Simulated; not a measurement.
# Y2Ge2Al2, r2SCAN: a self-consistent calculation at fixed positions

Program: an electronic-structure code (development build), plane waves with its own PAW datasets. The cell is strained, with displaced atoms. It was generated, and needn't be a real material.

## Input

Lengths are in Å, energies in eV and positions fractional. Keys for the starting density, mixing and convergence are left out.

```yaml
crystal:
  lattice:
    - [3.95034, 0.073958, -0.052402]
    - [1.879856, -5.380916, -0.172901]
    - [0.07458, -0.162005, -5.753944]
  atoms:
    - { symbol: "Y", position: [0.307125, 0.389821, 0.757639] }
    - { symbol: "Y", position: [0.710754, 0.607929, 0.252448] }
    - { symbol: Ge, position: [0.625579, 0.788756, 0.73252] }
    - { symbol: Ge, position: [0.377505, 0.210713, 0.251623] }
    - { symbol: Al, position: [0.011199, 0.015111, 0.006137] }
    - { symbol: Al, position: [0.012215, 0.988948, 0.500514] }
kpoints:
  mp_grid: { grid: [5, 4, 3], shift: [0.0, 0.0, 0.5] }
magnetization:
  spin_polarized: false
scf:
  occupations: { method: fermi_dirac }
  lower_state_search: "off"
hamiltonian:
  pseudopotentials: { kind: paw }
  xc: r2scan
basis:
  ecutwfc: 500
```

## Result

- Free energy: -17410.1081 eV per cell, -2901.6847 eV per atom (its zero depends on the PAW datasets)
- Energy extrapolated to zero smearing: -17410.0782 eV per cell
- Valence electrons: 56
- k-points at the start of the run: 31
- Spin: not polarised

Electrons near each atom are the smooth valence density's integral over a sphere (radii in Å: Y 1.40, Ge 1.40, Al 1.40). The spheres may overlap, only waves up to 11 Å⁻¹ are summed, and the values aren't ionic charges.

| Atom | Electrons |
|---|---|
| Y 1 | 8.87 |
| Y 2 | 8.87 |
| Ge 3 | 13.16 |
| Ge 4 | 13.18 |
| Al 5 | 2.06 |
| Al 6 | 2.16 |

Long-wave Fourier components of the smooth valence density, as its integral over the cell times exp(-iG·r), in electrons:

| h k l | d, Å | Re | Im |
|---|---|---|---|
| 0 0 1 | 5.746 | -1.19 | -0.15 |
| 0 1 0 | 5.409 | -3.39 | -0.13 |
| 0 1 1 | 4.053 | -13.4 | -1.62 |
| 0 1 -1 | 3.833 | 12.3 | -1.50 |
| 1 0 0 | 3.754 | -17.3 | 0.21 |
| 1 1 0 | 3.664 | -21.3 | 0.21 |
| 1 1 1 | 3.154 | 1.21 | 1.18 |
| 1 0 1 | 3.152 | -2.83 | -1.48 |
| 1 0 -1 | 3.132 | 4.42 | -0.61 |
| 1 1 -1 | 3.029 | 0.46 | 0.30 |
| 0 0 2 | 2.873 | -27.8 | -1.29 |
| 1 -1 0 | 2.713 | 17.6 | -0.62 |
| 0 2 0 | 2.704 | -13.9 | -0.04 |
| 1 2 0 | 2.614 | 13.3 | -0.38 |

This state isn't known to be the ground state.
